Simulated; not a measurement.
# LaCoO3, ωPBEh: a self-consistent calculation at fixed positions

Program: an electronic-structure code (development build), plane waves with its own PAW datasets. The cell matches entry 4124852 of the Crystallography Open Database, at 1.018 times its volume per atom.

## Input

Lengths are in Å, energies in eV and positions fractional. Keys for the starting density, mixing and convergence are left out.

```yaml
crystal:
  lattice:
    - [3.84343, 0.0, 0.0]
    - [0.0, 3.84343, 0.0]
    - [0.0, 0.0, 3.84343]
  atoms:
    - { symbol: La, position: [0.0, 0.0, 0.0] }
    - { symbol: Co, position: [0.5, 0.5, 0.5], spin: 3.0 }
    - { symbol: O, position: [0.5, 0.5, 0.0] }
    - { symbol: O, position: [0.0, 0.5, 0.5] }
    - { symbol: O, position: [0.5, 0.0, 0.5] }
kpoints:
  mp_grid: { grid: [3, 3, 3], shift: [0, 0, 0] }
magnetization:
  spin_polarized: true
scf:
  occupations: { method: fermi_dirac }
hamiltonian:
  pseudopotentials: { kind: paw }
  xc: wpbeh
basis:
  ecutwfc: 420
```

## Result

The hybrid ran on the mesh above. Its free energy and density were then corrected to a 5×5×5 mesh, by adding the change that a PBE run showed between the two meshes.

- Free energy: -13081.7658 eV per cell, -2616.3532 eV per atom (its zero depends on the PAW datasets)
- Valence electrons: 46
- Spin: collinear
- Total spin moment of the cell: about 2.1 μB

Electrons near each atom are the smooth valence density's integral over a sphere (radii in Å: La 1.40, Co 1.39, O 0.95). The spheres may overlap, only waves up to 11 Å⁻¹ are summed, and the values aren't ionic charges. The spin moments are the program's own, from other spheres that don't overlap.

| Atom | Electrons | Spin moment, μB |
|---|---|---|
| La 1 | 7.98 | 0.00 |
| Co 2 | 17.73 | 1.96 |
| O 3 | 5.75 | -0.06 |
| O 4 | 5.75 | -0.06 |
| O 5 | 5.75 | -0.06 |

Long-wave Fourier components of the smooth valence density, as its integral over the cell times exp(-iG·r), in electrons:

| h k l | d, Å | Re | Im |
|---|---|---|---|
| 0 0 1 | 3.843 | -13.2 | 0.00 |
| 0 1 0 | 3.843 | -13.2 | 0.00 |
| 1 0 0 | 3.843 | -13.2 | 0.00 |
| 0 1 1 | 2.718 | 10.9 | 0.00 |
| 0 1 -1 | 2.718 | 10.8 | 0.00 |
| 1 0 1 | 2.718 | 10.8 | 0.00 |
| 1 0 -1 | 2.718 | 10.9 | 0.00 |
| 1 1 0 | 2.718 | 10.8 | 0.00 |
| 1 -1 0 | 2.718 | 10.9 | 0.00 |
| 1 1 1 | 2.219 | 2.12 | 0.00 |
| 1 1 -1 | 2.219 | 2.12 | 0.00 |
| 1 -1 1 | 2.219 | 2.12 | 0.00 |
| 1 -1 -1 | 2.219 | 2.07 | 0.00 |
| 0 0 2 | 1.922 | 18.9 | 0.00 |

This state isn't known to be the ground state. A hybrid can settle in a wrong state on a partly filled d or f shell, so these values are doubtful.
